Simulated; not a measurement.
# Sn4Au4, PBE: a self-consistent calculation at fixed positions

Program: an electronic-structure code (development build), plane waves with its own PAW datasets. The cell is a known structure type with other elements put in, then strained and with its atoms displaced. It was generated, and needn't be a real material.

## Input

Lengths are in Å, energies in eV and positions fractional. Keys for the starting density, mixing and convergence are left out.

```yaml
crystal:
  lattice:
    - [4.209803, 0.00455, -0.013092]
    - [0.00455, 4.214729, 0.000931]
    - [-0.037014, 0.002633, 11.92111]
  atoms:
    - { symbol: Sn, position: [0.283127, 0.282299, 0.149619] }
    - { symbol: Sn, position: [0.181993, 0.252286, 0.641838] }
    - { symbol: Sn, position: [0.676096, 0.669033, 0.338678] }
    - { symbol: Sn, position: [0.758483, 0.701997, 0.808751] }
    - { symbol: Au, position: [0.016204, 0.926881, 0.027926] }
    - { symbol: Au, position: [0.502696, 0.959478, 0.509872] }
    - { symbol: Au, position: [0.504831, 0.470582, 0.005925] }
    - { symbol: Au, position: [0.019945, 0.503305, 0.502952] }
kpoints:
  mp_grid: { grid: [4, 4, 2], shift: [0.5, 0.5, 0.5] }
magnetization:
  spin_polarized: false
scf:
  occupations: { method: fermi_dirac }
  lower_state_search: "off"
hamiltonian:
  pseudopotentials: { kind: paw }
  xc: pbe
basis:
  ecutwfc: 420
```

## Result

- Free energy: -76685.7539 eV per cell, -9585.7192 eV per atom (its zero depends on the PAW datasets)
- Energy extrapolated to zero smearing: -76685.6665 eV per cell
- Valence electrons: 132
- k-points at the start of the run: 16
- Spin: not polarised

Electrons near each atom are the smooth valence density's integral over a sphere (radii in Å: Sn 1.40, Au 1.40). The spheres may overlap, only waves up to 11 Å⁻¹ are summed, and the values aren't ionic charges.

| Atom | Electrons |
|---|---|
| Sn 1 | 12.89 |
| Sn 2 | 12.96 |
| Sn 3 | 12.28 |
| Sn 4 | 12.05 |
| Au 5 | 17.92 |
| Au 6 | 18.04 |
| Au 7 | 18.23 |
| Au 8 | 18.40 |

Long-wave Fourier components of the smooth valence density, as its integral over the cell times exp(-iG·r), in electrons:

| h k l | d, Å | Re | Im |
|---|---|---|---|
| 0 0 1 | 11.921 | -3.02 | -1.69 |
| 0 0 2 | 5.960 | 45.3 | -13.9 |
| 0 1 0 | 4.215 | -11.9 | 6.16 |
| 1 0 0 | 4.210 | -2.09 | -2.69 |
| 1 0 -1 | 3.977 | 1.28 | -7.22 |
| 0 1 1 | 3.974 | -1.35 | 0.80 |
| 0 0 3 | 3.974 | -1.29 | -9.44 |
| 0 1 -1 | 3.973 | 0.30 | -2.69 |
| 1 0 1 | 3.962 | -4.18 | 5.92 |
| 1 0 -2 | 3.449 | 30.5 | -0.57 |
| 0 1 2 | 3.442 | -25.6 | -6.70 |
| 0 1 -2 | 3.441 | 30.0 | 9.21 |
| 1 0 2 | 3.429 | -29.7 | -15.6 |
| 1 1 0 | 2.982 | -27.6 | -3.98 |

This state isn't known to be the ground state.
